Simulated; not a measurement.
# Cl8SbI3, r2SCAN: a self-consistent calculation at fixed positions

Program: an electronic-structure code (development build), plane waves with its own PAW datasets. The cell is strained, with displaced atoms. It was generated, and needn't be a real material.

## Input

Lengths are in Å, energies in eV and positions fractional. Keys for the starting density, mixing and convergence are left out.

```yaml
crystal:
  lattice:
    - [6.948542, 0.005627, -0.008632]
    - [1.026378, 6.870129, 0.004707]
    - [0.943701, 0.085524, 7.566536]
  atoms:
    - { symbol: Cl, position: [0.496961, 0.236666, 0.928327] }
    - { symbol: Cl, position: [0.498919, 0.750853, 0.079896] }
    - { symbol: Cl, position: [0.8396, 0.223057, 0.503872] }
    - { symbol: Cl, position: [0.174119, 0.774415, 0.516308] }
    - { symbol: Cl, position: [0.725245, 0.708375, 0.434552] }
    - { symbol: Cl, position: [0.26037, 0.323062, 0.568654] }
    - { symbol: Sb, position: [0.010702, 0.487943, 0.503464] }
    - { symbol: I, position: [0.994144, 0.997011, 0.995354] }
    - { symbol: I, position: [0.6769, 0.243522, 0.171753] }
    - { symbol: I, position: [0.341054, 0.749944, 0.838884] }
    - { symbol: Cl, position: [0.101328, 0.45033, 0.216311] }
    - { symbol: Cl, position: [0.874714, 0.535458, 0.791193] }
kpoints:
  mp_grid: { grid: [3, 3, 3], shift: [0.5, 0.0, 0.0] }
magnetization:
  spin_polarized: false
scf:
  occupations: { method: fermi_dirac }
  lower_state_search: "off"
hamiltonian:
  pseudopotentials: { kind: paw }
  xc: r2scan
basis:
  ecutwfc: 500
```

## Result

- Free energy: -37756.0504 eV per cell, -3146.3375 eV per atom (its zero depends on the PAW datasets)
- Energy extrapolated to zero smearing: -37756.0504 eV per cell
- Valence electrons: 122
- k-points at the start of the run: 14
- Spin: not polarised

Electrons near each atom are the smooth valence density's integral over a sphere (radii in Å: Cl 1.28, Sb 1.40, I 1.40). The spheres may overlap, only waves up to 11 Å⁻¹ are summed, and the values aren't ionic charges.

| Atom | Electrons |
|---|---|
| Cl 1 | 6.17 |
| Cl 2 | 6.25 |
| Cl 3 | 6.26 |
| Cl 4 | 6.23 |
| Cl 5 | 6.23 |
| Cl 6 | 6.50 |
| Sb 7 | 13.74 |
| I 8 | 15.01 |
| I 9 | 14.97 |
| I 10 | 15.05 |
| Cl 11 | 6.34 |
| Cl 12 | 6.29 |

Long-wave Fourier components of the smooth valence density, as its integral over the cell times exp(-iG·r), in electrons:

| h k l | d, Å | Re | Im |
|---|---|---|---|
| 0 0 1 | 7.568 | 7.49 | 0.78 |
| 0 1 0 | 6.869 | -10.9 | -0.61 |
| 1 0 0 | 6.822 | 15.1 | 0.80 |
| 1 0 1 | 5.398 | 1.39 | 1.30 |
| 1 1 0 | 5.238 | 15.6 | -1.30 |
| 0 1 1 | 5.117 | 7.96 | 0.71 |
| 0 1 -1 | 5.056 | 43.1 | 1.90 |
| 1 0 -1 | 4.791 | -34.3 | 1.37 |
| 1 1 1 | 4.526 | 40.6 | 0.08 |
| 1 -1 0 | 4.521 | -24.9 | 5.27 |
| 1 1 -1 | 4.117 | 21.5 | -0.57 |
| 1 -1 1 | 4.009 | 10.5 | -1.23 |
| 0 0 2 | 3.784 | 22.3 | -0.05 |
| 1 -1 -1 | 3.765 | 8.35 | -2.75 |

This state isn't known to be the ground state.
